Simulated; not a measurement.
# RbH, PBE: a self-consistent calculation at fixed positions

Program: an electronic-structure code (development build), plane waves with its own PAW datasets. The cell matches entry 4106785 of the Crystallography Open Database, at 1.024 times its volume per atom.

## Input

Lengths are in Å, energies in eV and positions fractional. Keys for the starting density, mixing and convergence are left out.

```yaml
crystal:
  lattice:
    - [0.0, 3.037042, 3.037042]
    - [3.037042, 0.0, 3.037042]
    - [3.037042, 3.037042, 0.0]
  atoms:
    - { symbol: Rb, position: [0.0, 0.0, 0.0] }
    - { symbol: H, position: [0.5, 0.5, 0.5] }
kpoints:
  mp_grid: { grid: [5, 5, 5], shift: [0.0, 0.0, 0.0] }
magnetization:
  spin_polarized: false
scf:
  occupations: { method: fermi_dirac }
  lower_state_search: "off"
hamiltonian:
  pseudopotentials: { kind: paw }
  xc: pbe
basis:
  ecutwfc: 420
```

## Result

- Free energy: -3283.5418 eV per cell, -1641.7709 eV per atom (its zero depends on the PAW datasets)
- Energy extrapolated to zero smearing: -3283.5418 eV per cell
- Valence electrons: 10
- k-points at the start of the run: 10
- Spin: not polarised

Electrons near each atom are the smooth valence density's integral over a sphere (radii in Å: Rb 1.40, H 0.66). The spheres may overlap, only waves up to 11 Å⁻¹ are summed, and the values aren't ionic charges.

| Atom | Electrons |
|---|---|
| Rb 1 | 7.45 |
| H 2 | 0.59 |

Long-wave Fourier components of the smooth valence density, as its integral over the cell times exp(-iG·r), in electrons:

| h k l | d, Å | Re | Im |
|---|---|---|---|
| 0 0 1 | 3.507 | 4.02 | 0.00 |
| 0 1 0 | 3.507 | 4.02 | 0.00 |
| 1 0 0 | 3.507 | 4.02 | 0.00 |
| 1 1 1 | 3.507 | 4.02 | 0.00 |
| 0 1 1 | 3.037 | 5.13 | 0.00 |
| 1 0 1 | 3.037 | 5.13 | 0.00 |
| 1 1 0 | 3.037 | 5.13 | 0.00 |
| 1 2 1 | 2.147 | 2.74 | 0.00 |
| 2 1 1 | 2.147 | 2.74 | 0.00 |
| 0 1 -1 | 2.147 | 2.74 | 0.00 |
| 1 0 -1 | 2.147 | 2.74 | 0.00 |
| 1 1 2 | 2.147 | 2.74 | 0.00 |
| 1 -1 0 | 2.147 | 2.74 | 0.00 |
| 0 1 2 | 1.831 | 1.01 | 0.00 |

This state isn't known to be the ground state.
